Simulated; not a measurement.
# Ba16O16, r2SCAN +U: a self-consistent calculation at fixed positions

Program: an electronic-structure code (development build), plane waves with its own PAW datasets. The cell is a crystal's, with a point defect. It was generated, and needn't be a real material.

## Input

Lengths are in Å, energies in eV and positions fractional. Keys for the starting density, mixing and convergence are left out.

```yaml
crystal:
  lattice:
    - [-5.49511311, 5.49511311, 5.49511311]
    - [5.49511311, -5.49511311, 5.49511311]
    - [5.49511311, 5.49511311, -5.49511311]
  atoms:
    - { symbol: Ba, position: [0.988034411, 0.988034411, 0.0] }
    - { symbol: Ba, position: [0.988034411, 0.25, 0.738034411] }
    - { symbol: Ba, position: [0.0, 0.5, 0.5] }
    - { symbol: Ba, position: [0.0, 0.75, 0.25] }
    - { symbol: Ba, position: [0.25, 0.988034411, 0.738034411] }
    - { symbol: Ba, position: [0.25, 0.25, 0.5] }
    - { symbol: Ba, position: [0.25, 0.511965589, 0.261965589] }
    - { symbol: Ba, position: [0.25, 0.75, 0.0] }
    - { symbol: Ba, position: [0.5, 0.0, 0.5] }
    - { symbol: Ba, position: [0.511965589, 0.25, 0.261965589] }
    - { symbol: Ba, position: [0.511965589, 0.511965589, 0.0] }
    - { symbol: Ba, position: [0.5, 0.75, 0.75] }
    - { symbol: Ba, position: [0.75, 0.0, 0.25] }
    - { symbol: Ba, position: [0.75, 0.25, 0.0] }
    - { symbol: Ba, position: [0.75, 0.5, 0.75] }
    - { symbol: Ba, position: [0.75, 0.75, 0.5] }
    - { symbol: O, position: [0.5, 0.5, 0.5] }
    - { symbol: O, position: [0.5, 0.75, 0.25] }
    - { symbol: O, position: [0.5, 0.0, 0.0] }
    - { symbol: O, position: [0.5, 0.25, 0.75] }
    - { symbol: O, position: [0.75, 0.5, 0.25] }
    - { symbol: O, position: [0.75, 0.75, 0.0] }
    - { symbol: O, position: [0.75, 0.0, 0.75] }
    - { symbol: O, position: [0.75, 0.25, 0.5] }
    - { symbol: O, position: [0.0, 0.5, 0.0] }
    - { symbol: O, position: [0.0, 0.75, 0.75] }
    - { symbol: O, position: [0.0, 0.0, 0.5] }
    - { symbol: O, position: [0.0, 0.25, 0.25] }
    - { symbol: O, position: [0.25, 0.5, 0.75] }
    - { symbol: O, position: [0.25, 0.75, 0.5] }
    - { symbol: O, position: [0.25, 0.0, 0.25] }
    - { symbol: O, position: [0.25, 0.25, 0.0], spin: 1.0 }
kpoints:
  mp_grid: { grid: [3, 3, 3], shift: [0.5, 0.5, 0.5] }
magnetization:
  spin_polarized: true
scf:
  occupations: { method: fermi_dirac }
hamiltonian:
  pseudopotentials: { kind: paw }
  xc: r2scan
  hubbard:
    projectors: all-electron-ortho-atomic
    sites: [{ species: O, l: p, u_eff: 6.4 }]
basis:
  ecutwfc: 500
total_charge: 1
```

## Result

- Free energy: -104561.3813 eV per cell, -3267.5432 eV per atom (its zero depends on the PAW datasets)
- Energy extrapolated to zero smearing: -104561.3813 eV per cell
- Valence electrons: 255
- k-points at the start of the run: 14 (the crystal's symmetry wasn't imposed)
- Spin: collinear

Electrons near each atom are the smooth valence density's integral over a sphere (radii in Å: Ba 1.40, O 0.95). The spheres may overlap, only waves up to 11 Å⁻¹ are summed, and the values aren't ionic charges. The spin moments are the program's own, from other spheres that don't overlap.

| Atom | Electrons | Spin moment, μB |
|---|---|---|
| Ba 1 | 7.38 | 0.01 |
| Ba 2 | 7.39 | 0.00 |
| Ba 3 | 7.39 | 0.00 |
| Ba 4 | 7.39 | 0.00 |
| Ba 5 | 7.39 | 0.00 |
| Ba 6 | 7.39 | 0.00 |
| Ba 7 | 7.39 | 0.00 |
| Ba 8 | 7.39 | 0.00 |
| Ba 9 | 7.39 | 0.00 |
| Ba 10 | 7.39 | 0.00 |
| Ba 11 | 7.38 | 0.01 |
| Ba 12 | 7.39 | 0.00 |
| Ba 13 | 7.39 | 0.00 |
| Ba 14 | 7.39 | 0.00 |
| Ba 15 | 7.39 | 0.00 |
| Ba 16 | 7.39 | 0.00 |
| O 17 | 5.71 | 0.00 |
| O 18 | 5.71 | 0.00 |
| O 19 | 5.71 | 0.00 |
| O 20 | 5.71 | 0.00 |
| O 21 | 5.71 | 0.00 |
| O 22 | 5.74 | 0.01 |
| O 23 | 5.71 | 0.00 |
| O 24 | 5.74 | 0.00 |
| O 25 | 5.71 | 0.00 |
| O 26 | 5.71 | 0.00 |
| O 27 | 5.71 | 0.00 |
| O 28 | 5.71 | 0.00 |
| O 29 | 5.71 | 0.00 |
| O 30 | 5.74 | 0.00 |
| O 31 | 5.71 | 0.00 |
| O 32 | 5.45 | 0.93 |

Long-wave Fourier components of the smooth valence density, as its integral over the cell times exp(-iG·r), in electrons:

| h k l | d, Å | Re | Im |
|---|---|---|---|
| 0 0 1 | 7.771 | -2.73 | 0.00 |
| 0 1 0 | 7.771 | 0.00 | 2.68 |
| 0 1 -1 | 7.771 | 0.00 | 2.68 |
| 1 0 0 | 7.771 | 0.00 | 2.68 |
| 1 0 -1 | 7.771 | 0.00 | 2.68 |
| 1 -1 0 | 7.771 | -2.73 | 0.00 |
| 1 1 -1 | 5.495 | 0.24 | 0.00 |
| 1 -1 1 | 5.495 | -0.39 | 0.00 |
| 1 -1 -1 | 5.495 | -0.39 | 0.00 |
| 0 1 1 | 4.487 | 0.00 | 1.96 |
| 0 1 -2 | 4.487 | 0.00 | 1.96 |
| 0 2 -1 | 4.487 | 1.89 | 0.00 |
| 1 0 1 | 4.487 | 0.00 | 1.96 |
| 1 0 -2 | 4.487 | 0.00 | 1.96 |

This state isn't known to be the ground state.
